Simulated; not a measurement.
# HfOH4, revPBE: a self-consistent calculation at fixed positions

Program: an electronic-structure code (development build), plane waves with its own PAW datasets. The system is an isolated atom, molecule or cluster in a periodic box.

## Input

Lengths are in Å, energies in eV and positions fractional. Keys for the starting density, mixing and convergence are left out.

```yaml
crystal:
  lattice:
    - [13.859651, 0.0, 0.0]
    - [0.0, 13.859651, 0.0]
    - [0.0, 0.0, 13.859651]
  atoms:
    - { symbol: Hf, position: [0.5, 0.5, 0.5] }
    - { symbol: O, position: [0.593537424, 0.593537424, 0.593537424] }
    - { symbol: H, position: [0.584695579, 0.584695579, 0.662459115] }
    - { symbol: H, position: [0.584207426, 0.415792574, 0.415792574] }
    - { symbol: H, position: [0.415792574, 0.584207426, 0.415792574] }
    - { symbol: H, position: [0.415792574, 0.415792574, 0.584207426] }
kpoints:
  mp_grid: { grid: [1, 1, 1], shift: [0.0, 0.0, 0.0] }
magnetization:
  spin_polarized: false
scf:
  occupations: { method: gaussian, width: 0.02 }
  lower_state_search: "off"
hamiltonian:
  pseudopotentials: { kind: paw }
  xc: revpbe
basis:
  ecutwfc: 420
```

## Result

- Free energy: -16361.1407 eV per cell, -2726.8568 eV per atom (its zero depends on the PAW datasets)
- Energy extrapolated to zero smearing: -16361.1407 eV per cell
- Valence electrons: 36
- k-points at the start of the run: 1
- Spin: not polarised

Electrons near each atom are the smooth valence density's integral over a sphere (radii in Å: Hf 1.40, O 0.95, H 0.66). The spheres may overlap, only waves up to 11 Å⁻¹ are summed, and the values aren't ionic charges.

| Atom | Electrons |
|---|---|
| Hf 1 | 23.60 |
| O 2 | 5.74 |
| H 3 | 1.04 |
| H 4 | 0.63 |
| H 5 | 0.63 |
| H 6 | 0.63 |

Long-wave Fourier components of the smooth valence density, as its integral over the cell times exp(-iG·r), in electrons:

| h k l | d, Å | Re | Im |
|---|---|---|---|
| 0 0 1 | 13.860 | -33.4 | 3.57 |
| 0 1 0 | 13.860 | -33.6 | 3.31 |
| 1 0 0 | 13.860 | -33.6 | 3.31 |
| 0 1 1 | 9.800 | 29.4 | -5.51 |
| 0 1 -1 | 9.800 | 33.3 | 0.33 |
| 1 0 1 | 9.800 | 29.4 | -5.51 |
| 1 0 -1 | 9.800 | 33.3 | 0.33 |
| 1 1 0 | 9.800 | 29.7 | -5.40 |
| 1 -1 0 | 9.800 | 33.3 | 0.00 |
| 1 1 1 | 8.002 | -25.0 | 4.93 |
| 1 1 -1 | 8.002 | -31.3 | 3.49 |
| 1 -1 1 | 8.002 | -31.0 | 4.04 |
| 1 -1 -1 | 8.002 | -31.0 | -4.04 |
| 0 0 2 | 6.930 | 26.8 | -5.30 |

This state isn't known to be the ground state.
